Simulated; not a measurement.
# La4Co2N8, r2SCAN +U: a self-consistent calculation at fixed positions

Program: an electronic-structure code (development build), plane waves with its own PAW datasets. The cell is a known structure type with other elements put in, at an estimated volume. It was generated, and needn't be a real material.

## Input

Lengths are in Å, energies in eV and positions fractional. Keys for the starting density, mixing and convergence are left out.

```yaml
crystal:
  lattice:
    - [-5.59582518, 0.0, 0.0]
    - [0.0, -5.59378666, 0.0]
    - [0.0, 2.79689333, 6.39493699]
  atoms:
    - { symbol: La, position: [0.9997, 0.3612, 0.7224] }
    - { symbol: La, position: [0.5003, 0.8612, 0.7224] }
    - { symbol: La, position: [0.4997, 0.1388, 0.2776] }
    - { symbol: La, position: [0.0003, 0.6388, 0.2776] }
    - { symbol: Co, position: [0.0, 0.0, 0.0] }
    - { symbol: Co, position: [0.5, 0.5, 0.0] }
    - { symbol: "N", position: [0.75, 0.7589, 0.0178] }
    - { symbol: "N", position: [0.25, 0.7411, 0.9822] }
    - { symbol: "N", position: [0.25, 0.2411, 0.9822] }
    - { symbol: "N", position: [0.75, 0.2589, 0.0178] }
    - { symbol: "N", position: [0.9937, 0.162, 0.324] }
    - { symbol: "N", position: [0.5063, 0.662, 0.324] }
    - { symbol: "N", position: [0.4937, 0.338, 0.676] }
    - { symbol: "N", position: [0.0063, 0.838, 0.676] }
kpoints:
  mp_grid: { grid: [3, 4, 3], shift: [0.0, 0.5, 0.0] }
magnetization:
  spin_polarized: false
scf:
  occupations: { method: gaussian, width: 0.0258 }
  lower_state_search: "off"
hamiltonian:
  pseudopotentials: { kind: paw }
  xc: r2scan
  hubbard:
    projectors: all-electron-ortho-atomic
    sites: [{ species: Co, l: d, u_eff: 3.97 }]
basis:
  ecutwfc: 500
```

## Result

- Free energy: -38401.3011 eV per cell, -2742.9501 eV per atom (its zero depends on the PAW datasets)
- Energy extrapolated to zero smearing: -38401.2980 eV per cell
- Valence electrons: 118
- k-points at the start of the run: 12
- Spin: not polarised

Electrons near each atom are the smooth valence density's integral over a sphere (radii in Å: La 1.40, Co 1.39, N 1.02). The spheres may overlap, only waves up to 11 Å⁻¹ are summed, and the values aren't ionic charges.

| Atom | Electrons |
|---|---|
| La 1 | 8.18 |
| La 2 | 8.18 |
| La 3 | 8.18 |
| La 4 | 8.18 |
| Co 5 | 17.40 |
| Co 6 | 17.40 |
| N 7 | 4.76 |
| N 8 | 4.76 |
| N 9 | 4.76 |
| N 10 | 4.76 |
| N 11 | 4.63 |
| N 12 | 4.63 |
| N 13 | 4.63 |
| N 14 | 4.63 |

Eigenvalues of the Hubbard occupation matrices (for one spin):

- Co 5 3d: 0.38 0.43 0.96 0.97 0.97
- Co 6 3d: 0.38 0.43 0.96 0.97 0.97

Long-wave Fourier components of the smooth valence density, as its integral over the cell times exp(-iG·r), in electrons:

| h k l | d, Å | Re | Im |
|---|---|---|---|
| 0 0 1 | 6.395 | 35.7 | 0.00 |
| 1 0 1 | 4.211 | 2.45 | 0.00 |
| 1 0 -1 | 4.211 | -2.45 | 0.00 |
| 1 1 0 | 3.780 | 21.6 | 0.00 |
| 1 1 -1 | 3.780 | 21.6 | 0.00 |
| 1 -1 0 | 3.780 | 21.6 | 0.00 |
| 1 -1 1 | 3.780 | 21.6 | 0.00 |
| 0 0 2 | 3.197 | 14.4 | 0.00 |
| 1 1 1 | 2.900 | 24.2 | 0.00 |
| 1 1 -2 | 2.900 | 24.2 | 0.00 |
| 1 -1 2 | 2.900 | 24.2 | 0.00 |
| 1 -1 -1 | 2.900 | 24.2 | 0.00 |
| 2 0 0 | 2.798 | 38.3 | 0.00 |
| 0 2 -1 | 2.797 | 38.3 | 0.00 |

This state isn't known to be the ground state.
